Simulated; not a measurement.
# Rb3F6Tl, r2SCAN: a self-consistent calculation at fixed positions

Program: an electronic-structure code (development build), plane waves with its own PAW datasets. The cell matches entry 1529657 of the Crystallography Open Database, at 1.008 times its volume per atom.

## Input

Lengths are in Å, energies in eV and positions fractional. Keys for the starting density, mixing and convergence are left out.

```yaml
crystal:
  lattice:
    - [0.0, 6.547004, 0.0]
    - [6.547004, 0.0, 0.0]
    - [3.273502, 3.273502, -4.727278]
  atoms:
    - { symbol: Rb, position: [0.5, 0.5, 0.0] }
    - { symbol: F, position: [0.21, 0.21, 0.58] }
    - { symbol: F, position: [0.79, 0.79, 0.42] }
    - { symbol: Rb, position: [0.75, 0.25, 0.5] }
    - { symbol: Rb, position: [0.25, 0.75, 0.5] }
    - { symbol: F, position: [0.0, 0.29, 0.0] }
    - { symbol: F, position: [0.29, 0.0, 0.0] }
    - { symbol: F, position: [0.0, 0.71, 0.0] }
    - { symbol: F, position: [0.71, 0.0, 0.0] }
    - { symbol: Tl, position: [0.0, 0.0, 0.0] }
kpoints:
  mp_grid: { grid: [4, 4, 4], shift: [0.0, 0.0, 0.5] }
magnetization:
  spin_polarized: false
scf:
  occupations: { method: cold, width: 0.0232 }
  lower_state_search: "off"
hamiltonian:
  pseudopotentials: { kind: paw }
  xc: r2scan
basis:
  ecutwfc: 500
```

## Result

- Free energy: -26155.6245 eV per cell, -2615.5624 eV per atom (its zero depends on the PAW datasets)
- Energy extrapolated to zero smearing: -26155.6245 eV per cell
- Valence electrons: 82
- k-points at the start of the run: 11
- Spin: not polarised

Electrons near each atom are the smooth valence density's integral over a sphere (radii in Å: Rb 1.40, F 0.96, Tl 1.40). The spheres may overlap, only waves up to 11 Å⁻¹ are summed, and the values aren't ionic charges.

| Atom | Electrons |
|---|---|
| Rb 1 | 7.44 |
| F 2 | 6.79 |
| F 3 | 6.79 |
| Rb 4 | 7.47 |
| Rb 5 | 7.47 |
| F 6 | 6.83 |
| F 7 | 6.83 |
| F 8 | 6.83 |
| F 9 | 6.83 |
| Tl 10 | 12.64 |

Long-wave Fourier components of the smooth valence density, as its integral over the cell times exp(-iG·r), in electrons:

| h k l | d, Å | Re | Im |
|---|---|---|---|
| 0 1 0 | 5.383 | 16.8 | 0.00 |
| 0 1 1 | 5.383 | 16.8 | 0.00 |
| 1 0 0 | 5.383 | 16.8 | 0.00 |
| 1 0 1 | 5.383 | 16.8 | 0.00 |
| 0 0 1 | 4.727 | 18.0 | 0.00 |
| 1 1 1 | 4.629 | 9.71 | 0.00 |
| 1 -1 0 | 4.629 | 9.71 | 0.00 |
| 1 1 0 | 3.308 | 5.49 | 0.00 |
| 1 1 2 | 3.308 | 5.49 | 0.00 |
| 1 -1 1 | 3.308 | 5.49 | 0.00 |
| 1 -1 -1 | 3.308 | 5.49 | 0.00 |
| 0 2 1 | 3.273 | 34.7 | 0.00 |
| 2 0 1 | 3.273 | 34.7 | 0.00 |
| 0 1 2 | 2.840 | 3.38 | 0.00 |

This state isn't known to be the ground state.
